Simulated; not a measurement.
# Pt3Ti, PBE: a self-consistent calculation at fixed positions

Program: an electronic-structure code (development build), plane waves with its own PAW datasets. The cell is a known structure type with other elements put in, then strained and with its atoms displaced. It was generated, and needn't be a real material.

## Input

Lengths are in Å, energies in eV and positions fractional. Keys for the starting density, mixing and convergence are left out.

```yaml
crystal:
  lattice:
    - [3.757925, -0.005968, -0.004814]
    - [-0.005968, 3.755092, 0.044648]
    - [-0.004814, 0.044648, 3.81112]
  atoms:
    - { symbol: Pt, position: [0.021592, 0.518354, 0.500793] }
    - { symbol: Pt, position: [0.537656, 0.035627, 0.511969] }
    - { symbol: Pt, position: [0.489352, 0.514689, 0.004588] }
    - { symbol: Ti, position: [0.039941, 0.014341, 0.948733] }
kpoints:
  mp_grid: { grid: [5, 5, 5], shift: [0.0, 0.5, 0.5] }
magnetization:
  spin_polarized: false
scf:
  occupations: { method: fermi_dirac }
  lower_state_search: "off"
hamiltonian:
  pseudopotentials: { kind: paw }
  xc: pbe
basis:
  ecutwfc: 420
```

## Result

- Free energy: -40070.7189 eV per cell, -10017.6797 eV per atom (its zero depends on the PAW datasets)
- Energy extrapolated to zero smearing: -40070.6961 eV per cell
- Valence electrons: 66
- k-points at the start of the run: 63
- Spin: not polarised

Electrons near each atom are the smooth valence density's integral over a sphere (radii in Å: Pt 1.40, Ti 1.40). The spheres may overlap, only waves up to 11 Å⁻¹ are summed, and the values aren't ionic charges.

| Atom | Electrons |
|---|---|
| Pt 1 | 17.53 |
| Pt 2 | 17.53 |
| Pt 3 | 17.51 |
| Ti 4 | 11.56 |

Long-wave Fourier components of the smooth valence density, as its integral over the cell times exp(-iG·r), in electrons:

| h k l | d, Å | Re | Im |
|---|---|---|---|
| 0 0 1 | 3.810 | -4.82 | 3.44 |
| 1 0 0 | 3.758 | -4.37 | -1.73 |
| 0 1 0 | 3.754 | -4.58 | -0.95 |
| 0 1 1 | 2.706 | -2.86 | 4.47 |
| 1 0 -1 | 2.679 | -4.14 | -4.87 |
| 1 0 1 | 2.672 | -3.45 | -1.51 |
| 1 -1 0 | 2.660 | -3.25 | 0.79 |
| 1 1 0 | 2.652 | -2.12 | 4.20 |
| 0 1 -1 | 2.643 | -3.50 | -1.69 |
| 1 -1 -1 | 2.200 | 26.9 | -0.76 |
| 1 1 1 | 2.192 | 26.2 | -6.14 |
| 1 -1 1 | 2.163 | 26.8 | 0.97 |
| 1 1 -1 | 2.162 | 25.1 | -7.69 |
| 0 0 2 | 1.905 | 20.9 | 1.41 |

This state isn't known to be the ground state.
